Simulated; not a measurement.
# Na4Au2As2, PBE: a self-consistent calculation at fixed positions

Program: an electronic-structure code (development build), plane waves with its own PAW datasets. The cell is a known structure type with other elements put in, at an estimated volume. It was generated, and needn't be a real material.

## Input

Lengths are in Å, energies in eV and positions fractional. Keys for the starting density, mixing and convergence are left out.

```yaml
crystal:
  lattice:
    - [4.350235, 3.642517, 0.0]
    - [4.350235, -3.642517, 0.0]
    - [0.0, 0.0, -5.533063]
  atoms:
    - { symbol: Na, position: [0.683, 0.963, 0.722] }
    - { symbol: Na, position: [0.317, 0.037, 0.222] }
    - { symbol: Na, position: [0.963, 0.683, 0.278] }
    - { symbol: Na, position: [0.037, 0.317, 0.778] }
    - { symbol: Au, position: [0.5052, 0.5052, 0.0] }
    - { symbol: Au, position: [0.4948, 0.4948, 0.5] }
    - { symbol: As, position: [0.2158, 0.7842, 0.75] }
    - { symbol: As, position: [0.7842, 0.2158, 0.25] }
kpoints:
  mp_grid: { grid: [3, 3, 3], shift: [0.0, 0.0, 0.0] }
magnetization:
  spin_polarized: false
scf:
  occupations: { method: fermi_dirac }
  lower_state_search: "off"
hamiltonian:
  pseudopotentials: { kind: paw }
  xc: pbe
basis:
  ecutwfc: 420
```

## Result

- Free energy: -41960.2229 eV per cell, -5245.0279 eV per atom (its zero depends on the PAW datasets)
- Energy extrapolated to zero smearing: -41960.2076 eV per cell
- Valence electrons: 104
- k-points at the start of the run: 8
- Spin: not polarised

Electrons near each atom are the smooth valence density's integral over a sphere (radii in Å: Na 1.40, Au 1.40, As 1.40). The spheres may overlap, only waves up to 11 Å⁻¹ are summed, and the values aren't ionic charges.

| Atom | Electrons |
|---|---|
| Na 1 | 8.28 |
| Na 2 | 8.28 |
| Na 3 | 8.28 |
| Na 4 | 8.28 |
| Au 5 | 17.97 |
| Au 6 | 17.97 |
| As 7 | 14.19 |
| As 8 | 14.19 |

Long-wave Fourier components of the smooth valence density, as the integral over the cell of the density times exp(-iG·r), in electrons:

| h k l | d, Å | Re | Im |
|---|---|---|---|
| 0 1 0 | 5.586 | -18.1 | 0.00 |
| 1 0 0 | 5.586 | -18.1 | 0.00 |
| 1 1 0 | 4.350 | 36.0 | 0.00 |
| 0 1 1 | 3.931 | -13.2 | -1.98 |
| 0 1 -1 | 3.931 | 13.2 | -1.98 |
| 1 0 1 | 3.931 | 13.2 | -1.98 |
| 1 0 -1 | 3.931 | -13.2 | -1.98 |
| 1 -1 0 | 3.643 | 1.07 | 0.00 |
| 1 1 1 | 3.420 | 0.00 | -5.57 |
| 1 1 -1 | 3.420 | 0.00 | -5.57 |
| 1 -1 1 | 3.042 | -17.2 | 0.00 |
| 1 -1 -1 | 3.042 | 17.2 | 0.00 |
| 0 2 0 | 2.793 | 7.45 | 0.00 |
| 2 0 0 | 2.793 | 7.45 | 0.00 |

This state isn't known to be the ground state.
